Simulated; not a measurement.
# La6Mn4, r2SCAN: a self-consistent calculation at fixed positions

Program: an electronic-structure code (development build), plane waves with its own PAW datasets. The cell is a known structure type with other elements put in, at an estimated volume. It was generated, and needn't be a real material.

## Input

Lengths are in Å, energies in eV and positions fractional. Keys for the starting density, mixing and convergence are left out.

```yaml
crystal:
  lattice:
    - [7.826944, 0.0, 0.0]
    - [0.0, 7.826944, 0.0]
    - [0.0, 0.0, 4.132627]
  atoms:
    - { symbol: La, position: [0.0, 0.0, 0.0] }
    - { symbol: La, position: [0.5, 0.5, 0.0] }
    - { symbol: Mn, position: [0.3827, 0.8827, 0.0] }
    - { symbol: Mn, position: [0.1173, 0.3827, 0.0] }
    - { symbol: Mn, position: [0.6173, 0.1173, 0.0] }
    - { symbol: Mn, position: [0.8827, 0.6173, 0.0] }
    - { symbol: La, position: [0.1768, 0.6768, 0.5] }
    - { symbol: La, position: [0.3232, 0.1768, 0.5] }
    - { symbol: La, position: [0.8232, 0.3232, 0.5] }
    - { symbol: La, position: [0.6768, 0.8232, 0.5] }
kpoints:
  mp_grid: { grid: [3, 3, 4], shift: [0.0, 0.0, 0.0] }
magnetization:
  spin_polarized: false
scf:
  occupations: { method: fermi_dirac, width: 0.1209 }
  lower_state_search: "off"
hamiltonian:
  pseudopotentials: { kind: paw }
  xc: r2scan
basis:
  ecutwfc: 500
```

## Result

- Free energy: -53196.2697 eV per cell, -5319.6270 eV per atom (its zero depends on the PAW datasets)
- Energy extrapolated to zero smearing: -53195.7747 eV per cell
- Valence electrons: 126
- k-points at the start of the run: 9
- Spin: not polarised

Electrons near each atom are the smooth valence density's integral over a sphere (radii in Å: La 1.40, Mn 1.40). The spheres may overlap, only waves up to 11 Å⁻¹ are summed, and the values aren't ionic charges.

| Atom | Electrons |
|---|---|
| La 1 | 8.36 |
| La 2 | 8.36 |
| Mn 3 | 14.39 |
| Mn 4 | 14.39 |
| Mn 5 | 14.39 |
| Mn 6 | 14.39 |
| La 7 | 8.31 |
| La 8 | 8.31 |
| La 9 | 8.31 |
| La 10 | 8.31 |

Long-wave Fourier components of the smooth valence density, as its integral over the cell times exp(-iG·r), in electrons:

| h k l | d, Å | Re | Im |
|---|---|---|---|
| 1 1 0 | 5.535 | -19.8 | 0.00 |
| 1 -1 0 | 5.535 | -19.8 | 0.00 |
| 0 0 1 | 4.133 | 36.7 | 0.00 |
| 0 2 0 | 3.913 | 2.08 | 0.00 |
| 2 0 0 | 3.913 | 2.08 | 0.00 |
| 1 2 0 | 3.500 | 16.1 | 0.00 |
| 1 -2 0 | 3.500 | -16.1 | 0.00 |
| 2 1 0 | 3.500 | -16.1 | 0.00 |
| 2 -1 0 | 3.500 | 16.1 | 0.00 |
| 1 1 1 | 3.311 | -11.2 | 0.00 |
| 1 1 -1 | 3.311 | -11.2 | 0.00 |
| 1 -1 1 | 3.311 | -11.2 | 0.00 |
| 1 -1 -1 | 3.311 | -11.2 | 0.00 |
| 0 2 1 | 2.842 | 19.8 | 0.00 |

This state isn't known to be the ground state.
